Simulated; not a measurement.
# Ir3Rb, PBEsol with spin-orbit coupling: a self-consistent calculation at fixed positions

Program: an electronic-structure code (development build), plane waves with its own PAW datasets. The cell is a known structure type with other elements put in, at an estimated volume. It was generated, and needn't be a real material.

## Input

Lengths are in Å, energies in eV and positions fractional. Keys for the starting density, mixing and convergence are left out.

```yaml
crystal:
  lattice:
    - [4.45324971, 0.0, 0.0]
    - [0.0, 4.45324971, 0.0]
    - [0.0, 0.0, 4.45324971]
  atoms:
    - { symbol: Ir, position: [0.0, 0.5, 0.5], spin: 1, spin_axis: [0.95368, -0.12531, -0.27348] }
    - { symbol: Ir, position: [0.5, 0.0, 0.5], spin: 1, spin_axis: [0.95368, -0.12531, -0.27348] }
    - { symbol: Ir, position: [0.5, 0.5, 0.0], spin: 1, spin_axis: [0.95368, -0.12531, -0.27348] }
    - { symbol: Rb, position: [0.0, 0.0, 0.0] }
kpoints:
  mp_grid: { grid: [4, 4, 4], shift: [0.0, 0.0, 0.0] }
magnetization:
  noncollinear: true
  spin_orbit: true
scf:
  occupations: { method: fermi_dirac, width: 0.024 }
hamiltonian:
  pseudopotentials: { kind: paw_fr }
  xc: pbesol
basis:
  ecutwfc: 420
```

## Result

- Free energy: -38700.1966 eV per cell, -9675.0492 eV per atom (its zero depends on the PAW datasets)
- Energy extrapolated to zero smearing: -38700.1878 eV per cell
- Valence electrons: 60
- k-points at the start of the run: 36
- Spin: spinor wavefunctions, with every site's spin moment under 0.01 μB

Electrons near each atom are the smooth valence density's integral over a sphere (radii in Å: Ir 1.40, Rb 1.40). The spheres may overlap, only waves up to 11 Å⁻¹ are summed, and the values aren't ionic charges.

| Atom | Electrons |
|---|---|
| Ir 1 | 15.43 |
| Ir 2 | 15.43 |
| Ir 3 | 15.43 |
| Rb 4 | 7.65 |

Long-wave Fourier components of the smooth valence density, as its integral over the cell times exp(-iG·r), in electrons:

| h k l | d, Å | Re | Im |
|---|---|---|---|
| 0 0 1 | 4.453 | -6.98 | 0.00 |
| 0 1 0 | 4.453 | -6.98 | 0.00 |
| 1 0 0 | 4.453 | -6.98 | 0.00 |
| 0 1 1 | 3.149 | -5.91 | 0.00 |
| 0 1 -1 | 3.149 | -5.91 | 0.00 |
| 1 0 1 | 3.149 | -5.91 | 0.00 |
| 1 0 -1 | 3.149 | -5.91 | 0.00 |
| 1 1 0 | 3.149 | -5.91 | 0.00 |
| 1 -1 0 | 3.149 | -5.91 | 0.00 |
| 1 1 1 | 2.571 | 28.2 | 0.00 |
| 1 1 -1 | 2.571 | 28.2 | 0.00 |
| 1 -1 1 | 2.571 | 28.2 | 0.00 |
| 1 -1 -1 | 2.571 | 28.2 | 0.00 |
| 0 0 2 | 2.227 | 22.9 | 0.00 |

This state isn't known to be the ground state.
